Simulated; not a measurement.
# Cs2Zr2Cu2Se6, a composed functional: a self-consistent calculation at fixed positions

Program: an electronic-structure code (development build), plane waves with its own PAW datasets. The cell is a known structure type with other elements put in, at an estimated volume. It was generated, and needn't be a real material.

## Input

Lengths are in Å, energies in eV and positions fractional. Keys for the starting density, mixing and convergence are left out.

```yaml
crystal:
  lattice:
    - [4.13817, 0.0, 0.0]
    - [2.069085, -7.881324, 0.0]
    - [0.0, 0.0, -10.702944]
  atoms:
    - { symbol: Cs, position: [0.74208, 0.51584, 0.75] }
    - { symbol: Cs, position: [0.25792, 0.48416, 0.25] }
    - { symbol: Zr, position: [0.0, 0.0, 0.0] }
    - { symbol: Zr, position: [0.0, 0.0, 0.5] }
    - { symbol: Cu, position: [0.46548, 0.06904, 0.75] }
    - { symbol: Cu, position: [0.53452, 0.93096, 0.25] }
    - { symbol: Se, position: [0.38121, 0.23758, 0.94283] }
    - { symbol: Se, position: [0.61879, 0.76242, 0.44283] }
    - { symbol: Se, position: [0.61879, 0.76242, 0.05717] }
    - { symbol: Se, position: [0.38121, 0.23758, 0.55717] }
    - { symbol: Se, position: [0.05695, 0.8861, 0.75] }
    - { symbol: Se, position: [0.94305, 0.1139, 0.25] }
kpoints:
  mp_grid: { grid: [5, 3, 2], shift: [0.5, 0.5, 0.5] }
magnetization:
  spin_polarized: false
scf:
  occupations: { method: fermi_dirac, width: 0.0109 }
  lower_state_search: "off"
hamiltonian:
  pseudopotentials: { kind: paw }
  xc: { exchange: slater, correlation: pbe }
basis:
  ecutwfc: 420
```

## Result

- Free energy: -64078.2625 eV per cell, -5339.8552 eV per atom (its zero depends on the PAW datasets)
- Energy extrapolated to zero smearing: -64078.2625 eV per cell
- Valence electrons: 176
- k-points at the start of the run: 8
- Spin: not polarised

Electrons near each atom are the smooth valence density's integral over a sphere (radii in Å: Cs 1.40, Zr 1.40, Cu 1.40, Se 1.40). The spheres may overlap, only waves up to 11 Å⁻¹ are summed, and the values aren't ionic charges.

| Atom | Electrons |
|---|---|
| Cs 1 | 6.64 |
| Cs 2 | 6.64 |
| Zr 3 | 9.67 |
| Zr 4 | 9.67 |
| Cu 5 | 18.54 |
| Cu 6 | 18.54 |
| Se 7 | 14.95 |
| Se 8 | 14.95 |
| Se 9 | 14.95 |
| Se 10 | 14.95 |
| Se 11 | 15.00 |
| Se 12 | 15.00 |

Long-wave Fourier components of the smooth valence density, as its integral over the cell times exp(-iG·r), in electrons:

| h k l | d, Å | Re | Im |
|---|---|---|---|
| 0 1 0 | 7.881 | 66.5 | 0.00 |
| 0 1 1 | 6.346 | 14.9 | 0.00 |
| 0 1 -1 | 6.346 | -14.9 | 0.00 |
| 0 0 2 | 5.351 | -14.3 | 0.00 |
| 0 1 2 | 4.427 | -20.3 | 0.00 |
| 0 1 -2 | 4.427 | -20.3 | 0.00 |
| 1 0 0 | 4.003 | -30.4 | 0.00 |
| 1 1 0 | 4.003 | -30.4 | 0.00 |
| 0 2 0 | 3.941 | -1.76 | 0.00 |
| 1 0 1 | 3.749 | 18.6 | 0.00 |
| 1 0 -1 | 3.749 | -18.6 | 0.00 |
| 1 1 1 | 3.749 | -18.6 | 0.00 |
| 1 1 -1 | 3.749 | 18.6 | 0.00 |
| 0 2 1 | 3.698 | 4.11 | 0.00 |

This state isn't known to be the ground state.
